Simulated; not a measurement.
# CdMgMo2O6MnNbF6, PBE: a self-consistent calculation at fixed positions

Program: an electronic-structure code (development build), plane waves with its own PAW datasets. The cell is a stack of two films. It was generated, and needn't be a real material.

## Input

Lengths are in Å, energies in eV and positions fractional. Keys for the starting density, mixing and convergence are left out.

```yaml
crystal:
  lattice:
    - [5.915476, -0.109698, 0.074629]
    - [-0.095775, 4.988852, 0.074138]
    - [0.105053, 0.119535, 8.4128]
  atoms:
    - { symbol: Cd, position: [0.503791, 0.732347, 0.108501] }
    - { symbol: Mg, position: [0.052164, 0.222788, 0.12888] }
    - { symbol: Mo, position: [0.417534, 0.213779, 0.369513], spin: 2.0 }
    - { symbol: Mo, position: [0.950006, 0.711458, 0.348819], spin: 2.0 }
    - { symbol: O, position: [0.344107, 0.445199, 0.081913] }
    - { symbol: O, position: [0.329125, 0.9833, 0.102226] }
    - { symbol: O, position: [0.490258, 0.714522, 0.344052] }
    - { symbol: O, position: [0.68938, 0.993093, 0.161453] }
    - { symbol: O, position: [0.690752, 0.414361, 0.159] }
    - { symbol: O, position: [0.851178, 0.217648, 0.359984] }
    - { symbol: Mn, position: [0.366619, 0.890538, 0.643863], spin: 4.5 }
    - { symbol: Nb, position: [0.869224, 0.350807, 0.632562], spin: 1.0 }
    - { symbol: F, position: [0.885032, 0.48072, 0.867781] }
    - { symbol: F, position: [0.075328, 0.056456, 0.673972] }
    - { symbol: F, position: [0.114239, 0.586852, 0.596948] }
    - { symbol: F, position: [0.377052, 0.803028, 0.88063] }
    - { symbol: F, position: [0.643533, 0.638197, 0.594515] }
    - { symbol: F, position: [0.567043, 0.193231, 0.685417] }
kpoints:
  mp_grid: { grid: [3, 4, 2], shift: [0.0, 0.5, 0.5] }
magnetization:
  spin_polarized: true
scf:
  occupations: { method: gaussian, width: 0.0292 }
hamiltonian:
  pseudopotentials: { kind: paw }
  xc: pbe
total_charge: 2
basis:
  ecutwfc: 420
```

## Result

- Free energy: -36789.4976 eV per cell, -2043.8610 eV per atom (its zero depends on the PAW datasets)
- Energy extrapolated to zero smearing: -36789.4949 eV per cell
- Valence electrons: 162
- k-points at the start of the run: 12
- Spin: collinear
- Total spin moment of the cell: about 3.3 μB

Electrons near each atom are the smooth valence density's integral over a sphere (radii in Å: Cd 1.40, Mg 1.40, Mo 1.40, O 0.95, Mn 1.40, Nb 1.40, F 0.96). The spheres may overlap, only waves up to 11 Å⁻¹ are summed, and the values aren't ionic charges. The spin moments are the program's own, from other spheres that don't overlap.

| Atom | Electrons | Spin moment, μB |
|---|---|---|
| Cd 1 | 21.31 | -0.08 |
| Mg 2 | 9.01 | 0.00 |
| Mo 3 | 11.89 | -2.02 |
| Mo 4 | 11.91 | 2.19 |
| O 5 | 5.66 | -0.36 |
| O 6 | 5.75 | 0.03 |
| O 7 | 5.46 | -0.22 |
| O 8 | 5.61 | -0.27 |
| O 9 | 5.41 | -0.42 |
| O 10 | 5.43 | -0.01 |
| Mn 11 | 14.35 | 3.57 |
| Nb 12 | 11.60 | 0.04 |
| F 13 | 6.59 | 0.00 |
| F 14 | 6.73 | 0.03 |
| F 15 | 6.78 | 0.03 |
| F 16 | 6.66 | 0.05 |
| F 17 | 6.70 | 0.04 |
| F 18 | 6.74 | 0.02 |

Long-wave Fourier components of the smooth valence density, as its integral over the cell times exp(-iG·r), in electrons:

| h k l | d, Å | Re | Im |
|---|---|---|---|
| 0 0 1 | 8.408 | -9.72 | -14.3 |
| 1 0 0 | 5.911 | -21.4 | -1.53 |
| 0 1 0 | 4.985 | -1.19 | 10.2 |
| 1 0 1 | 4.896 | -7.68 | 5.89 |
| 1 0 -1 | 4.777 | -18.5 | -14.9 |
| 0 1 1 | 4.345 | -0.07 | 7.79 |
| 0 1 -1 | 4.233 | -2.47 | 5.01 |
| 0 0 2 | 4.204 | -11.3 | -41.6 |
| 1 -1 0 | 3.885 | -22.9 | 5.10 |
| 1 1 0 | 3.741 | -3.04 | -41.0 |
| 1 -1 -1 | 3.535 | -4.46 | 44.8 |
| 1 -1 1 | 3.518 | 18.7 | -0.47 |
| 1 0 2 | 3.469 | -8.64 | 7.58 |
| 1 1 1 | 3.468 | 14.0 | -10.3 |

This state isn't known to be the ground state.
